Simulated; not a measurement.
# I6HfK2Zr, RPBE: a self-consistent calculation at fixed positions

Program: an electronic-structure code (development build), plane waves with its own PAW datasets. The cell is a crystal's, with a point defect. It was generated, and needn't be a real material.

## Input

Lengths are in Å, energies in eV and positions fractional. Keys for the starting density, mixing and convergence are left out.

```yaml
crystal:
  lattice:
    - [-0.004783, 5.714336, 5.826279]
    - [5.827745, -0.127107, 5.948603]
    - [5.838722, 5.847637, -0.138083]
  atoms:
    - { symbol: I, position: [0.757748, 0.24463, 0.24247] }
    - { symbol: I, position: [0.242253, 0.757422, 0.246272] }
    - { symbol: I, position: [0.246649, 0.756907, 0.753339] }
    - { symbol: I, position: [0.759927, 0.236765, 0.759265] }
    - { symbol: I, position: [0.24546, 0.246597, 0.750418] }
    - { symbol: I, position: [0.752613, 0.757851, 0.248127] }
    - { symbol: Hf, position: [0.001786, 0.995291, 0.003268] }
    - { symbol: K, position: [0.251084, 0.251407, 0.247406] }
    - { symbol: K, position: [0.750853, 0.751912, 0.74476] }
    - { symbol: Zr, position: [0.508601, 0.595093, 0.394364] }
kpoints:
  mp_grid: { grid: [3, 3, 3], shift: [0.5, 0.5, 0.0] }
magnetization:
  spin_polarized: false
scf:
  occupations: { method: methfessel_paxton, width: 0.1568 }
  lower_state_search: "off"
hamiltonian:
  pseudopotentials: { kind: paw }
  xc: rpbe
basis:
  ecutwfc: 420
```

## Result

- Free energy: -68146.2889 eV per cell, -6814.6289 eV per atom (its zero depends on the PAW datasets)
- Energy extrapolated to zero smearing: -68146.2906 eV per cell
- Valence electrons: 158
- k-points at the start of the run: 14
- Spin: not polarised

Electrons near each atom are the smooth valence density's integral over a sphere (radii in Å: I 1.40, Hf 1.40, K 1.40, Zr 1.40). The spheres may overlap, only waves up to 11 Å⁻¹ are summed, and the values aren't ionic charges.

| Atom | Electrons |
|---|---|
| I 1 | 15.16 |
| I 2 | 15.29 |
| I 3 | 15.15 |
| I 4 | 15.15 |
| I 5 | 15.13 |
| I 6 | 15.28 |
| Hf 7 | 23.95 |
| K 8 | 7.76 |
| K 9 | 7.76 |
| Zr 10 | 10.33 |

Long-wave Fourier components of the smooth valence density, as its integral over the cell times exp(-iG·r), in electrons:

| h k l | d, Å | Re | Im |
|---|---|---|---|
| 0 0 1 | 6.894 | 18.1 | -6.65 |
| 0 1 0 | 6.877 | 19.5 | 6.34 |
| 1 0 0 | 6.691 | 16.8 | 0.25 |
| 1 1 1 | 6.684 | 17.1 | -0.20 |
| 1 1 0 | 5.952 | 45.4 | -5.26 |
| 1 0 1 | 5.840 | 45.5 | 5.58 |
| 0 1 1 | 5.836 | 47.2 | 0.16 |
| 0 1 -1 | 4.264 | 10.1 | -8.11 |
| 1 0 -1 | 4.173 | 13.7 | -4.63 |
| 1 2 1 | 4.162 | 14.4 | -2.95 |
| 1 1 2 | 4.130 | 13.9 | 5.45 |
| 1 -1 0 | 4.126 | 14.6 | 4.78 |
| 2 1 1 | 4.080 | 15.7 | -0.81 |
| 1 1 -1 | 3.624 | 18.1 | 7.87 |

This state isn't known to be the ground state.
